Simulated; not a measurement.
# Cs3F6Y, a composed functional: a self-consistent calculation at fixed positions

Program: an electronic-structure code (development build), plane waves with its own PAW datasets. The cell is a known structure type with other elements put in, then strained and with its atoms displaced. It was generated, and needn't be a real material.

## Input

Lengths are in Å, energies in eV and positions fractional. Keys for the starting density, mixing and convergence are left out.

```yaml
crystal:
  lattice:
    - [-0.030315, 4.87498, 4.930803]
    - [4.84478, -0.012646, 4.913133]
    - [4.850563, 4.863093, -0.018429]
  atoms:
    - { symbol: Cs, position: [0.258891, 0.247909, 0.247422] }
    - { symbol: Cs, position: [0.739991, 0.74134, 0.747353] }
    - { symbol: F, position: [0.788677, 0.213959, 0.222204] }
    - { symbol: F, position: [0.224794, 0.791705, 0.211774] }
    - { symbol: F, position: [0.202957, 0.815273, 0.744914] }
    - { symbol: F, position: [0.783926, 0.164053, 0.807806] }
    - { symbol: F, position: [0.216593, 0.212633, 0.796906] }
    - { symbol: F, position: [0.790511, 0.766947, 0.245602] }
    - { symbol: "Y", position: [0.009256, 0.035232, 0.962423] }
    - { symbol: Cs, position: [0.490912, 0.471252, 0.49067] }
kpoints:
  mp_grid: { grid: [2, 2, 2], shift: [0, 0, 0] }
magnetization:
  spin_polarized: false
scf:
  occupations: { method: fermi_dirac }
hamiltonian:
  pseudopotentials: { kind: paw }
  xc: { exchange: pbe, correlation: pbe, exx: { coeff: 0.126 } }
basis:
  ecutwfc: 420
```

## Result

The hybrid ran on the mesh above. Its free energy and density were then corrected to a 3×3×3 mesh, by adding the change that a PBE run showed between the two meshes.

- Free energy: -25732.8239 eV per cell, -2573.2824 eV per atom (its zero depends on the PAW datasets)
- Valence electrons: 80
- k-points at the start of the run: 8
- Spin: not polarised

Electrons near each atom are the smooth valence density's integral over a sphere (radii in Å: Cs 1.40, F 0.96, Y 1.40). The spheres may overlap, only waves up to 11 Å⁻¹ are summed, and the values aren't ionic charges.

| Atom | Electrons |
|---|---|
| Cs 1 | 6.67 |
| Cs 2 | 6.67 |
| F 3 | 6.75 |
| F 4 | 6.72 |
| F 5 | 6.73 |
| F 6 | 6.80 |
| F 7 | 6.82 |
| F 8 | 6.69 |
| Y 9 | 9.56 |
| Cs 10 | 6.76 |

Long-wave Fourier components of the smooth valence density, as its integral over the cell times exp(-iG·r), in electrons:

| h k l | d, Å | Re | Im |
|---|---|---|---|
| 1 0 0 | 5.669 | 10.4 | -0.86 |
| 0 0 1 | 5.650 | 8.80 | 0.95 |
| 0 1 0 | 5.642 | 13.3 | -2.28 |
| 1 1 1 | 5.622 | 9.19 | -2.26 |
| 1 1 0 | 4.931 | 15.6 | -1.10 |
| 1 0 1 | 4.875 | 16.3 | 2.42 |
| 0 1 1 | 4.863 | 16.1 | 0.86 |
| 1 0 -1 | 3.475 | 7.17 | -1.79 |
| 0 1 -1 | 3.467 | 8.45 | -8.35 |
| 2 1 1 | 3.467 | 7.10 | 2.88 |
| 1 -1 0 | 3.452 | 9.75 | -0.32 |
| 1 2 1 | 3.450 | 6.36 | 3.90 |
| 1 1 2 | 3.434 | 6.11 | -1.21 |
| 2 1 0 | 2.974 | -1.53 | -2.89 |

This state isn't known to be the ground state.
